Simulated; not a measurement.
# Yb2Ni4, PBE0: a self-consistent calculation at fixed positions

Program: an electronic-structure code (development build), plane waves with its own PAW datasets. The cell is a known structure type with other elements put in, then strained and with its atoms displaced. It was generated, and needn't be a real material.

## Input

Lengths are in Å, energies in eV and positions fractional. Keys for the starting density, mixing and convergence are left out.

```yaml
crystal:
  lattice:
    - [-0.017849, 3.60381, 3.497837]
    - [3.636641, 0.033578, 3.44641]
    - [3.689946, 3.605687, -0.019727]
  atoms:
    - { symbol: Yb, position: [0.000849, 0.98716, 0.949167], spin: 1.0 }
    - { symbol: Yb, position: [0.219936, 0.249904, 0.273431], spin: 1.0 }
    - { symbol: Ni, position: [0.589266, 0.639999, 0.668977], spin: 2.0 }
    - { symbol: Ni, position: [0.103087, 0.639217, 0.640124], spin: 2.0 }
    - { symbol: Ni, position: [0.618062, 0.634379, 0.089816], spin: 2.0 }
    - { symbol: Ni, position: [0.612098, 0.131555, 0.657008], spin: 2.0 }
kpoints:
  mp_grid: { grid: [4, 5, 4], shift: [0, 0, 0] }
magnetization:
  spin_polarized: true
scf:
  occupations: { method: fermi_dirac }
hamiltonian:
  pseudopotentials: { kind: paw }
  xc: pbe0
basis:
  ecutwfc: 420
```

## Result

- Free energy: -50934.7169 eV per cell, -8489.1195 eV per atom (its zero depends on the PAW datasets)
- Energy extrapolated to zero smearing: -50934.7099 eV per cell
- Valence electrons: 120
- k-points at the start of the run: 42
- Spin: collinear
- Total spin moment of the cell: about 1.7 μB

Electrons near each atom are the smooth valence density's integral over a sphere (radii in Å: Yb 1.40, Ni 1.38). The spheres may overlap, only waves up to 11 Å⁻¹ are summed, and the values aren't ionic charges. The spin moments are the program's own, from other spheres that don't overlap.

| Atom | Electrons | Spin moment, μB |
|---|---|---|
| Yb 1 | 22.36 | -0.03 |
| Yb 2 | 22.28 | -0.04 |
| Ni 3 | 17.86 | 0.64 |
| Ni 4 | 17.78 | 0.71 |
| Ni 5 | 17.91 | 0.07 |
| Ni 6 | 17.79 | 0.74 |

Long-wave Fourier components of the smooth valence density, as its integral over the cell times exp(-iG·r), in electrons:

| h k l | d, Å | Re | Im |
|---|---|---|---|
| 0 0 1 | 4.159 | 2.71 | 17.0 |
| 1 0 0 | 4.159 | -1.05 | 0.32 |
| 1 1 1 | 4.130 | -3.07 | 3.54 |
| 0 1 0 | 4.079 | -0.37 | 6.28 |
| 0 1 1 | 3.671 | -8.23 | 10.5 |
| 1 0 1 | 3.588 | -7.91 | 4.51 |
| 1 1 0 | 3.481 | 0.69 | -2.01 |
| 1 1 2 | 2.579 | 27.4 | 1.92 |
| 1 -1 0 | 2.553 | 29.2 | 2.38 |
| 1 0 -1 | 2.552 | 26.5 | 8.98 |
| 2 1 1 | 2.510 | 27.6 | 8.91 |
| 1 2 1 | 2.501 | 28.1 | 12.9 |
| 0 1 -1 | 2.487 | 29.0 | 2.47 |
| 0 1 2 | 2.215 | 28.7 | 35.2 |

This state isn't known to be the ground state.
